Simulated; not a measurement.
# Cu2Cl2Ba2, PBE: a self-consistent calculation at fixed positions

Program: an electronic-structure code (development build), plane waves with its own PAW datasets. The cell is a known structure type with other elements put in, then strained and with its atoms displaced. It was generated, and needn't be a real material.

## Input

Lengths are in Å, energies in eV and positions fractional. Keys for the starting density, mixing and convergence are left out.

```yaml
crystal:
  lattice:
    - [4.628829, 0.087238, 0.133136]
    - [-2.238864, 4.104566, -0.010339]
    - [0.265878, 0.129664, 9.550066]
  atoms:
    - { symbol: Cu, position: [0.324534, 0.627583, 0.753605] }
    - { symbol: Cu, position: [0.628045, 0.350414, 0.256015] }
    - { symbol: Cl, position: [0.375811, 0.68323, 0.220188] }
    - { symbol: Cl, position: [0.54683, 0.329639, 0.727227] }
    - { symbol: Ba, position: [0.912422, 0.962993, 0.995271] }
    - { symbol: Ba, position: [0.984488, 0.921304, 0.510123] }
kpoints:
  mp_grid: { grid: [5, 4, 2], shift: [0.5, 0.5, 0.0] }
magnetization:
  spin_polarized: false
scf:
  occupations: { method: fermi_dirac }
  lower_state_search: "off"
hamiltonian:
  pseudopotentials: { kind: paw }
  xc: pbe
basis:
  ecutwfc: 420
```

## Result

- Free energy: -27311.3417 eV per cell, -4551.8903 eV per atom (its zero depends on the PAW datasets)
- Energy extrapolated to zero smearing: -27311.2866 eV per cell
- Valence electrons: 72
- k-points at the start of the run: 20
- Spin: not polarised

Electrons near each atom are the smooth valence density's integral over a sphere (radii in Å: Cu 1.40, Cl 1.28, Ba 1.40). The spheres may overlap, only waves up to 11 Å⁻¹ are summed, and the values aren't ionic charges.

| Atom | Electrons |
|---|---|
| Cu 1 | 18.56 |
| Cu 2 | 18.27 |
| Cl 3 | 6.20 |
| Cl 4 | 6.31 |
| Ba 5 | 7.33 |
| Ba 6 | 7.31 |

Long-wave Fourier components of the smooth valence density, as its integral over the cell times exp(-iG·r), in electrons:

| h k l | d, Å | Re | Im |
|---|---|---|---|
| 0 0 1 | 9.536 | 0.02 | 0.85 |
| 0 0 2 | 4.768 | -31.9 | -1.76 |
| 0 1 0 | 4.145 | -15.5 | 2.55 |
| 1 0 0 | 4.099 | -17.0 | -1.51 |
| 1 -1 0 | 3.976 | 0.55 | -1.28 |
| 1 0 1 | 3.854 | 21.0 | 3.66 |
| 0 1 1 | 3.837 | -16.1 | -0.57 |
| 0 1 -1 | 3.766 | 17.1 | 2.66 |
| 1 -1 1 | 3.717 | -22.3 | 6.15 |
| 1 0 -1 | 3.684 | -21.5 | -2.82 |
| 1 -1 -1 | 3.624 | 21.6 | 5.27 |
| 1 0 2 | 3.209 | 29.3 | 7.11 |
| 0 0 3 | 3.179 | 0.29 | 0.74 |
| 0 1 2 | 3.169 | 30.2 | 3.59 |

This state isn't known to be the ground state.
